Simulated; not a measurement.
# Li3SmBi2, PBE: a self-consistent calculation at fixed positions

Program: an electronic-structure code (development build), plane waves with its own PAW datasets. The cell is strained, with displaced atoms. It was generated, and needn't be a real material.

## Input

Lengths are in Å, energies in eV and positions fractional. Keys for the starting density, mixing and convergence are left out.

```yaml
crystal:
  lattice:
    - [2.293949, 4.034436, -0.028434]
    - [-2.243476, 4.005295, 0.028166]
    - [-0.089811, -0.000245, 7.18603]
  atoms:
    - { symbol: Li, position: [0.352549, 0.2665, 0.652711] }
    - { symbol: Li, position: [0.635179, 0.708937, 0.326931] }
    - { symbol: Li, position: [0.952842, 0.044356, 0.468037] }
    - { symbol: Sm, position: [0.995215, 0.005946, 0.012992] }
    - { symbol: Bi, position: [0.325301, 0.337354, 0.283341] }
    - { symbol: Bi, position: [0.642096, 0.689345, 0.707469] }
kpoints:
  mp_grid: { grid: [5, 5, 3], shift: [0.5, 0.0, 0.0] }
magnetization:
  spin_polarized: false
scf:
  occupations: { method: fermi_dirac }
  lower_state_search: "off"
hamiltonian:
  pseudopotentials: { kind: paw }
  xc: pbe
basis:
  ecutwfc: 420
```

## Result

- Free energy: -33650.2802 eV per cell, -5608.3800 eV per atom (its zero depends on the PAW datasets)
- Energy extrapolated to zero smearing: -33649.8449 eV per cell
- Valence electrons: 55
- k-points at the start of the run: 38
- Spin: not polarised

Electrons near each atom are the smooth valence density's integral over a sphere (radii in Å: Li 1.40, Sm 1.40, Bi 1.40). The spheres may overlap, only waves up to 11 Å⁻¹ are summed, and the values aren't ionic charges.

| Atom | Electrons |
|---|---|
| Li 1 | 3.12 |
| Li 2 | 3.02 |
| Li 3 | 2.69 |
| Sm 4 | 13.63 |
| Bi 5 | 13.10 |
| Bi 6 | 13.04 |

Long-wave Fourier components of the smooth valence density, as its integral over the cell times exp(-iG·r), in electrons:

| h k l | d, Å | Re | Im |
|---|---|---|---|
| 0 0 1 | 7.184 | 2.32 | -2.00 |
| 1 1 0 | 4.020 | -0.21 | -0.56 |
| 1 0 0 | 3.972 | -0.96 | -0.29 |
| 0 1 0 | 3.929 | 2.96 | -0.29 |
| 0 0 2 | 3.592 | -6.86 | -2.07 |
| 1 0 -1 | 3.509 | 23.9 | 2.22 |
| 1 1 1 | 3.508 | 24.4 | -0.70 |
| 1 1 -1 | 3.508 | -1.44 | 1.46 |
| 0 1 1 | 3.479 | -2.51 | 0.29 |
| 1 0 1 | 3.445 | -0.45 | -2.70 |
| 0 1 -1 | 3.416 | 22.4 | -0.68 |
| 1 0 -2 | 2.694 | 14.1 | 1.11 |
| 0 1 2 | 2.680 | 17.7 | -2.20 |
| 1 1 2 | 2.679 | 13.2 | 0.25 |

This state isn't known to be the ground state.
